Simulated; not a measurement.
# AgBr, HSE06: a self-consistent calculation at fixed positions

Program: an electronic-structure code (development build), plane waves with its own PAW datasets. The cell is a known structure type with other elements put in, at an estimated volume. It was generated, and needn't be a real material.

## Input

Lengths are in Å, energies in eV and positions fractional. Keys for the starting density, mixing and convergence are left out.

```yaml
crystal:
  lattice:
    - [0.0, 2.899708, 2.899708]
    - [2.899708, 0.0, 2.899708]
    - [2.899708, 2.899708, 0.0]
  atoms:
    - { symbol: Ag, position: [0.5, 0.5, 0.5] }
    - { symbol: Br, position: [0.0, 0.0, 0.0] }
kpoints:
  mp_grid: { grid: [3, 3, 3], shift: [0, 0, 0] }
magnetization:
  spin_polarized: false
scf:
  occupations: { method: methfessel_paxton, width: 0.0158 }
hamiltonian:
  pseudopotentials: { kind: paw }
  xc: hse06
basis:
  ecutwfc: 420
```

## Result

The hybrid ran on the mesh above. Its free energy and density were then corrected to a 5×5×5 mesh, by adding the change that a PBE run showed between the two meshes.

- Free energy: -10379.7569 eV per cell, -5189.8785 eV per atom (its zero depends on the PAW datasets)
- Valence electrons: 26
- k-points at the start of the run: 4
- Spin: not polarised

Electrons near each atom are the smooth valence density's integral over a sphere (radii in Å: Ag 1.40, Br 1.40). The spheres may overlap, only waves up to 11 Å⁻¹ are summed, and the values aren't ionic charges.

| Atom | Electrons |
|---|---|
| Ag 1 | 17.86 |
| Br 2 | 6.10 |

Long-wave Fourier components of the smooth valence density, as its integral over the cell times exp(-iG·r), in electrons:

| h k l | d, Å | Re | Im |
|---|---|---|---|
| 0 0 1 | 3.348 | -10.2 | 0.00 |
| 0 1 0 | 3.348 | -10.2 | 0.00 |
| 1 0 0 | 3.348 | -10.2 | 0.00 |
| 1 1 1 | 3.348 | -10.2 | 0.00 |
| 0 1 1 | 2.900 | 15.0 | 0.00 |
| 1 0 1 | 2.900 | 15.0 | 0.00 |
| 1 1 0 | 2.900 | 15.0 | 0.00 |
| 0 1 -1 | 2.050 | 9.63 | 0.00 |
| 1 0 -1 | 2.050 | 9.63 | 0.00 |
| 1 1 2 | 2.050 | 9.63 | 0.00 |
| 1 2 1 | 2.050 | 9.63 | 0.00 |
| 1 -1 0 | 2.050 | 9.63 | 0.00 |
| 2 1 1 | 2.050 | 9.63 | 0.00 |
| 0 1 2 | 1.749 | -6.69 | 0.00 |

This state isn't known to be the ground state.
